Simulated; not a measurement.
# Li4In4Se8, r2SCAN: a self-consistent calculation at fixed positions

Program: an electronic-structure code (development build), plane waves with its own PAW datasets. The cell is a known structure type with other elements put in, at an estimated volume. It was generated, and needn't be a real material.

## Input

Lengths are in Å, energies in eV and positions fractional. Keys for the starting density, mixing and convergence are left out.

```yaml
crystal:
  lattice:
    - [6.742199, 0.0, 0.0]
    - [0.0, 7.172308, 0.0]
    - [0.0, 0.0, 8.383488]
  atoms:
    - { symbol: Li, position: [0.5744, 0.0912, 0.3879] }
    - { symbol: Li, position: [0.5744, 0.5912, 0.1121] }
    - { symbol: Li, position: [0.0744, 0.9088, 0.6121] }
    - { symbol: Li, position: [0.0744, 0.4088, 0.8879] }
    - { symbol: In, position: [0.0625, 0.41946, 0.37442] }
    - { symbol: In, position: [0.0625, 0.91946, 0.12558] }
    - { symbol: In, position: [0.5625, 0.58054, 0.62558] }
    - { symbol: In, position: [0.5625, 0.08054, 0.87442] }
    - { symbol: Se, position: [0.1882, 0.5842, 0.1263] }
    - { symbol: Se, position: [0.1882, 0.0842, 0.3737] }
    - { symbol: Se, position: [0.6882, 0.4158, 0.8737] }
    - { symbol: Se, position: [0.6882, 0.9158, 0.6263] }
    - { symbol: Se, position: [0.6821, 0.4198, 0.3704] }
    - { symbol: Se, position: [0.6821, 0.9198, 0.1296] }
    - { symbol: Se, position: [0.1821, 0.5802, 0.6296] }
    - { symbol: Se, position: [0.1821, 0.0802, 0.8704] }
kpoints:
  mp_grid: { grid: [3, 3, 2], shift: [0.0, 0.5, 0.0] }
magnetization:
  spin_polarized: false
scf:
  occupations: { method: fermi_dirac }
  lower_state_search: "off"
hamiltonian:
  pseudopotentials: { kind: paw }
  xc: r2scan
basis:
  ecutwfc: 500
```

## Result

- Free energy: -67109.3737 eV per cell, -4194.3359 eV per atom (its zero depends on the PAW datasets)
- Energy extrapolated to zero smearing: -67109.3737 eV per cell
- Valence electrons: 192
- k-points at the start of the run: 8
- Spin: not polarised

Electrons near each atom are the smooth valence density's integral over a sphere (radii in Å: Li 1.40, In 1.40, Se 1.40). The spheres may overlap, only waves up to 11 Å⁻¹ are summed, and the values aren't ionic charges.

| Atom | Electrons |
|---|---|
| Li 1 | 2.82 |
| Li 2 | 2.82 |
| Li 3 | 2.82 |
| Li 4 | 2.82 |
| In 5 | 11.56 |
| In 6 | 11.56 |
| In 7 | 11.56 |
| In 8 | 11.56 |
| Se 9 | 15.18 |
| Se 10 | 15.18 |
| Se 11 | 15.18 |
| Se 12 | 15.18 |
| Se 13 | 15.17 |
| Se 14 | 15.17 |
| Se 15 | 15.17 |
| Se 16 | 15.17 |

Long-wave Fourier components of the smooth valence density, as its integral over the cell times exp(-iG·r), in electrons:

| h k l | d, Å | Re | Im |
|---|---|---|---|
| 0 1 1 | 5.450 | 19.6 | 0.00 |
| 0 1 -1 | 5.450 | 19.6 | 0.00 |
| 1 0 1 | 5.254 | -8.43 | -20.1 |
| 1 0 -1 | 5.254 | 8.43 | 20.1 |
| 1 1 1 | 4.238 | 4.58 | 8.63 |
| 1 1 -1 | 4.238 | 4.58 | 8.63 |
| 1 -1 1 | 4.238 | -4.58 | -8.63 |
| 1 -1 -1 | 4.238 | -4.58 | -8.63 |
| 0 0 2 | 4.192 | -2.73 | 0.00 |
| 0 1 2 | 3.619 | 69.3 | 0.00 |
| 0 1 -2 | 3.619 | -69.3 | 0.00 |
| 0 2 0 | 3.586 | 71.3 | 0.00 |
| 2 0 0 | 3.371 | -36.5 | -98.0 |
| 0 2 1 | 3.297 | 14.3 | 0.00 |

This state isn't known to be the ground state.
